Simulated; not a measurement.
# Sn2Au2Pr2, PBE: a self-consistent calculation at fixed positions

Program: an electronic-structure code (development build), plane waves with its own PAW datasets. The cell is a known structure type with other elements put in, at an estimated volume. It was generated, and needn't be a real material.

## Input

Lengths are in Å, energies in eV and positions fractional. Keys for the starting density, mixing and convergence are left out.

```yaml
crystal:
  lattice:
    - [3.38867036, 6.77734072, 3.38867036]
    - [3.38867036, 0.0, 3.38867036]
    - [-3.38867036, 0.0, 3.38867036]
  atoms:
    - { symbol: Sn, position: [0.0, 0.0, 0.0] }
    - { symbol: Sn, position: [0.5, 0.0, 0.5] }
    - { symbol: Au, position: [0.25, 0.75, 0.5] }
    - { symbol: Au, position: [0.75, 0.75, 0.0] }
    - { symbol: Pr, position: [0.0, 0.5, 0.5], spin: 2, spin_axis: [-0.70711, 0.0, 0.70711] }
    - { symbol: Pr, position: [0.5, 0.5, 0.0], spin: -2, spin_axis: [-0.70711, 0.0, 0.70711] }
kpoints:
  mp_grid: { grid: [3, 5, 4], shift: [0.5, 0.0, 0.0] }
magnetization:
  noncollinear: true
  spin_orbit: false
scf:
  occupations: { method: fermi_dirac }
hamiltonian:
  pseudopotentials: { kind: paw }
  xc: pbe
basis:
  ecutwfc: 420
```

## Result

- Free energy: -52220.8662 eV per cell, -8703.4777 eV per atom (its zero depends on the PAW datasets)
- Energy extrapolated to zero smearing: -52220.6792 eV per cell
- Valence electrons: 92
- k-points at the start of the run: 24
- Spin: spinor wavefunctions
- Total spin moment of the cell: about (0.0, 0.0, 0.0) μB

Electrons near each atom are the smooth valence density's integral over a sphere (radii in Å: Sn 1.40, Au 1.40, Pr 1.40). The spheres may overlap, only waves up to 11 Å⁻¹ are summed, and the values aren't ionic charges. The spin moments are the program's own, under a smooth weight round each atom that overlaps its neighbours', so an atom can show some of a neighbour's spin and they needn't add up to the total.

| Atom | Electrons | Spin moment (x, y, z), μB |
|---|---|---|
| Sn 1 | 12.30 | 0.00, 0.00, 0.00 |
| Sn 2 | 12.30 | 0.00, 0.00, 0.00 |
| Au 3 | 18.01 | 0.00, 0.00, 0.00 |
| Au 4 | 18.01 | 0.00, 0.00, 0.00 |
| Pr 5 | 10.49 | -1.36, 0.00, 1.36 |
| Pr 6 | 10.49 | 1.36, 0.00, -1.36 |

Long-wave Fourier components of the smooth valence density, as the integral over the cell of the density times exp(-iG·r), in electrons:

| h k l | d, Å | Re | Im |
|---|---|---|---|
| 0 1 0 | 3.913 | 4.58 | 28.4 |
| 1 0 1 | 3.913 | 4.58 | 28.4 |
| 1 0 -1 | 3.913 | 4.58 | 28.4 |
| 2 1 0 | 3.913 | 4.57 | -28.4 |
| 1 1 1 | 3.389 | 5.30 | -0.01 |
| 1 1 -1 | 3.389 | 5.30 | -0.01 |
| 2 0 0 | 3.389 | 5.31 | -0.01 |
| 1 -1 1 | 2.396 | 38.9 | 0.00 |
| 3 1 1 | 2.396 | 38.9 | 0.01 |
| 3 1 -1 | 2.396 | 38.9 | 0.01 |
| 0 0 2 | 2.396 | 38.9 | 0.00 |
| 1 -1 -1 | 2.396 | 38.9 | 0.00 |
| 2 2 0 | 2.396 | 38.9 | 0.01 |
| 0 1 2 | 2.043 | 5.45 | 14.4 |

This state isn't known to be the ground state. An open f shell has many self-consistent states, and a run often ends in a higher one.
